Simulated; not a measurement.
# Mo6CSe8, r2SCAN: a self-consistent calculation at fixed positions

Program: an electronic-structure code (development build), plane waves with its own PAW datasets. The cell is a known structure type with other elements put in, at an estimated volume. It was generated, and needn't be a real material.

## Input

Lengths are in Å, energies in eV and positions fractional. Keys for the starting density, mixing and convergence are left out.

```yaml
crystal:
  lattice:
    - [4.71694, 2.723328, 3.848977]
    - [-4.71694, 2.723328, 3.848977]
    - [0.0, -5.446656, 3.848977]
  atoms:
    - { symbol: Mo, position: [0.4154, 0.5592, 0.2329] }
    - { symbol: Mo, position: [0.2329, 0.4154, 0.5592] }
    - { symbol: Mo, position: [0.5592, 0.2329, 0.4154] }
    - { symbol: Mo, position: [0.5846, 0.4408, 0.7671] }
    - { symbol: Mo, position: [0.7671, 0.5846, 0.4408] }
    - { symbol: Mo, position: [0.4408, 0.7671, 0.5846] }
    - { symbol: C, position: [0.0, 0.0, 0.0] }
    - { symbol: Se, position: [0.7559, 0.3755, 0.1187] }
    - { symbol: Se, position: [0.1187, 0.7559, 0.3755] }
    - { symbol: Se, position: [0.3755, 0.1187, 0.7559] }
    - { symbol: Se, position: [0.2441, 0.6245, 0.8813] }
    - { symbol: Se, position: [0.8813, 0.2441, 0.6245] }
    - { symbol: Se, position: [0.6245, 0.8813, 0.2441] }
    - { symbol: Se, position: [0.2288, 0.2288, 0.2288] }
    - { symbol: Se, position: [0.7712, 0.7712, 0.7712] }
kpoints:
  mp_grid: { grid: [3, 3, 3], shift: [0.5, 0.5, 0.5] }
magnetization:
  spin_polarized: false
scf:
  occupations: { method: fermi_dirac }
  lower_state_search: "off"
hamiltonian:
  pseudopotentials: { kind: paw }
  xc: r2scan
basis:
  ecutwfc: 500
```

## Result

- Free energy: -73883.7721 eV per cell, -4925.5848 eV per atom (its zero depends on the PAW datasets)
- Energy extrapolated to zero smearing: -73883.6240 eV per cell
- Valence electrons: 216
- k-points at the start of the run: 6
- Spin: not polarised

Electrons near each atom are the smooth valence density's integral over a sphere (radii in Å: Mo 1.40, C 1.06, Se 1.40). The spheres may overlap, only waves up to 11 Å⁻¹ are summed, and the values aren't ionic charges.

| Atom | Electrons |
|---|---|
| Mo 1 | 12.90 |
| Mo 2 | 12.90 |
| Mo 3 | 12.90 |
| Mo 4 | 12.90 |
| Mo 5 | 12.90 |
| Mo 6 | 12.90 |
| C 7 | 2.90 |
| Se 8 | 15.17 |
| Se 9 | 15.17 |
| Se 10 | 15.17 |
| Se 11 | 15.17 |
| Se 12 | 15.17 |
| Se 13 | 15.17 |
| Se 14 | 15.17 |
| Se 15 | 15.17 |

Long-wave Fourier components of the smooth valence density, as its integral over the cell times exp(-iG·r), in electrons:

| h k l | d, Å | Re | Im |
|---|---|---|---|
| 0 0 1 | 6.669 | -32.0 | 0.00 |
| 0 1 0 | 6.669 | -32.0 | 0.00 |
| 1 0 0 | 6.669 | -32.0 | 0.00 |
| 0 1 -1 | 4.717 | 4.11 | 0.00 |
| 1 0 -1 | 4.717 | 4.11 | 0.00 |
| 1 -1 0 | 4.717 | 4.11 | 0.00 |
| 0 1 1 | 4.715 | 1.63 | 0.00 |
| 1 0 1 | 4.715 | 1.63 | 0.00 |
| 1 1 0 | 4.715 | 1.63 | 0.00 |
| 1 1 -1 | 3.851 | 5.28 | 0.00 |
| 1 -1 1 | 3.851 | 5.28 | 0.00 |
| 1 -1 -1 | 3.851 | 5.28 | 0.00 |
| 1 1 1 | 3.849 | 7.74 | 0.00 |
| 0 0 2 | 3.335 | -36.9 | 0.00 |

This state isn't known to be the ground state.
